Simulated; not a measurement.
# NTm3Rb, a composed functional: a self-consistent calculation at fixed positions

Program: an electronic-structure code (development build), plane waves with its own PAW datasets. The cell is a known structure type with other elements put in, at an estimated volume. It was generated, and needn't be a real material.

## Input

Lengths are in Å, energies in eV and positions fractional. Keys for the starting density, mixing and convergence are left out.

```yaml
crystal:
  lattice:
    - [4.952653, 0.0, 0.0]
    - [0.0, 4.952653, 0.0]
    - [0.0, 0.0, 4.952653]
  atoms:
    - { symbol: "N", position: [0.5, 0.5, 0.5] }
    - { symbol: Tm, position: [0.5, 0.5, 0.0] }
    - { symbol: Tm, position: [0.0, 0.5, 0.5] }
    - { symbol: Tm, position: [0.5, 0.0, 0.5] }
    - { symbol: Rb, position: [0.0, 0.0, 0.0] }
kpoints:
  mp_grid: { grid: [4, 4, 4], shift: [0.5, 0.5, 0.5] }
magnetization:
  spin_polarized: false
scf:
  occupations: { method: fermi_dirac }
  lower_state_search: standard
hamiltonian:
  pseudopotentials: { kind: paw }
  xc: { exchange: r2scan, correlation: pbesol }
basis:
  ecutwfc: 500
```

## Result

- Free energy: -42470.5957 eV per cell, -8494.1191 eV per atom (its zero depends on the PAW datasets)
- Energy extrapolated to zero smearing: -42470.1696 eV per cell
- Valence electrons: 83
- k-points at the start of the run: 32 (the crystal's symmetry wasn't imposed)
- Spin: not polarised

Electrons near each atom are the smooth valence density's integral over a sphere (radii in Å: N 1.02, Tm 1.40, Rb 1.40). The spheres may overlap, only waves up to 11 Å⁻¹ are summed, and the values aren't ionic charges.

| Atom | Electrons |
|---|---|
| N 1 | 4.82 |
| Tm 2 | 20.96 |
| Tm 3 | 20.96 |
| Tm 4 | 20.96 |
| Rb 5 | 7.62 |

Long-wave Fourier components of the smooth valence density, as its integral over the cell times exp(-iG·r), in electrons:

| h k l | d, Å | Re | Im |
|---|---|---|---|
| 0 0 1 | 4.953 | -17.5 | 0.00 |
| 0 1 0 | 4.953 | -17.5 | 0.00 |
| 1 0 0 | 4.953 | -17.5 | 0.00 |
| 0 1 1 | 3.502 | -8.30 | 0.00 |
| 0 1 -1 | 3.502 | -8.30 | 0.00 |
| 1 0 1 | 3.502 | -8.30 | 0.00 |
| 1 0 -1 | 3.502 | -8.30 | 0.00 |
| 1 1 0 | 3.502 | -8.30 | 0.00 |
| 1 -1 0 | 3.502 | -8.30 | 0.00 |
| 1 1 1 | 2.859 | 46.3 | 0.00 |
| 1 1 -1 | 2.859 | 46.3 | 0.00 |
| 1 -1 1 | 2.859 | 46.3 | 0.00 |
| 1 -1 -1 | 2.859 | 46.3 | 0.00 |
| 0 0 2 | 2.476 | 48.4 | 0.00 |

This state isn't known to be the ground state.
